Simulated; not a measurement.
# Os4Ge4, PBE: a self-consistent calculation at fixed positions

Program: an electronic-structure code (development build), plane waves with its own PAW datasets. The cell is a known structure type with other elements put in, then strained and with its atoms displaced. It was generated, and needn't be a real material.

## Input

Lengths are in Å, energies in eV and positions fractional. Keys for the starting density, mixing and convergence are left out.

```yaml
crystal:
  lattice:
    - [6.136934, -0.05272, 0.127676]
    - [-0.047096, 5.58616, 0.035714]
    - [0.070943, 0.022214, 3.495725]
  atoms:
    - { symbol: Os, position: [0.214817, 0.970388, 0.324793] }
    - { symbol: Os, position: [0.804118, 0.954916, 0.74878] }
    - { symbol: Os, position: [0.693597, 0.485645, 0.685318] }
    - { symbol: Os, position: [0.303186, 0.493472, 0.241852] }
    - { symbol: Ge, position: [0.601505, 0.157097, 0.220402] }
    - { symbol: Ge, position: [0.40157, 0.827934, 0.787703] }
    - { symbol: Ge, position: [0.07518, 0.297484, 0.855032] }
    - { symbol: Ge, position: [0.911175, 0.703169, 0.305603] }
kpoints:
  mp_grid: { grid: [3, 3, 5], shift: [0.0, 0.0, 0.0] }
magnetization:
  spin_polarized: false
scf:
  occupations: { method: fermi_dirac }
  lower_state_search: "off"
hamiltonian:
  pseudopotentials: { kind: paw }
  xc: pbe
basis:
  ecutwfc: 420
```

## Result

- Free energy: -62712.9029 eV per cell, -7839.1129 eV per atom (its zero depends on the PAW datasets)
- Energy extrapolated to zero smearing: -62712.8135 eV per cell
- Valence electrons: 120
- k-points at the start of the run: 23
- Spin: not polarised

Electrons near each atom are the smooth valence density's integral over a sphere (radii in Å: Os 1.40, Ge 1.40). The spheres may overlap, only waves up to 11 Å⁻¹ are summed, and the values aren't ionic charges.

| Atom | Electrons |
|---|---|
| Os 1 | 15.41 |
| Os 2 | 15.40 |
| Os 3 | 15.12 |
| Os 4 | 15.02 |
| Ge 5 | 13.56 |
| Ge 6 | 13.99 |
| Ge 7 | 13.45 |
| Ge 8 | 14.16 |

Long-wave Fourier components of the smooth valence density, as its integral over the cell times exp(-iG·r), in electrons:

| h k l | d, Å | Re | Im |
|---|---|---|---|
| 1 0 0 | 6.132 | -0.17 | 0.57 |
| 0 1 0 | 5.585 | 4.71 | 5.14 |
| 1 -1 0 | 4.165 | -1.15 | -1.26 |
| 1 1 0 | 4.094 | -0.59 | 0.97 |
| 0 0 1 | 3.493 | -1.24 | -1.38 |
| 1 0 1 | 3.091 | -14.9 | -4.29 |
| 2 0 0 | 3.066 | -14.1 | 2.39 |
| 1 0 -1 | 2.983 | 12.7 | -5.02 |
| 0 1 1 | 2.979 | -0.64 | -7.66 |
| 0 1 -1 | 2.944 | 1.14 | -9.82 |
| 0 2 0 | 2.793 | 7.50 | 9.16 |
| 2 -1 0 | 2.708 | 30.0 | 4.05 |
| 1 1 1 | 2.708 | 24.2 | 0.77 |
| 1 -1 1 | 2.701 | -25.5 | 19.1 |

This state isn't known to be the ground state.
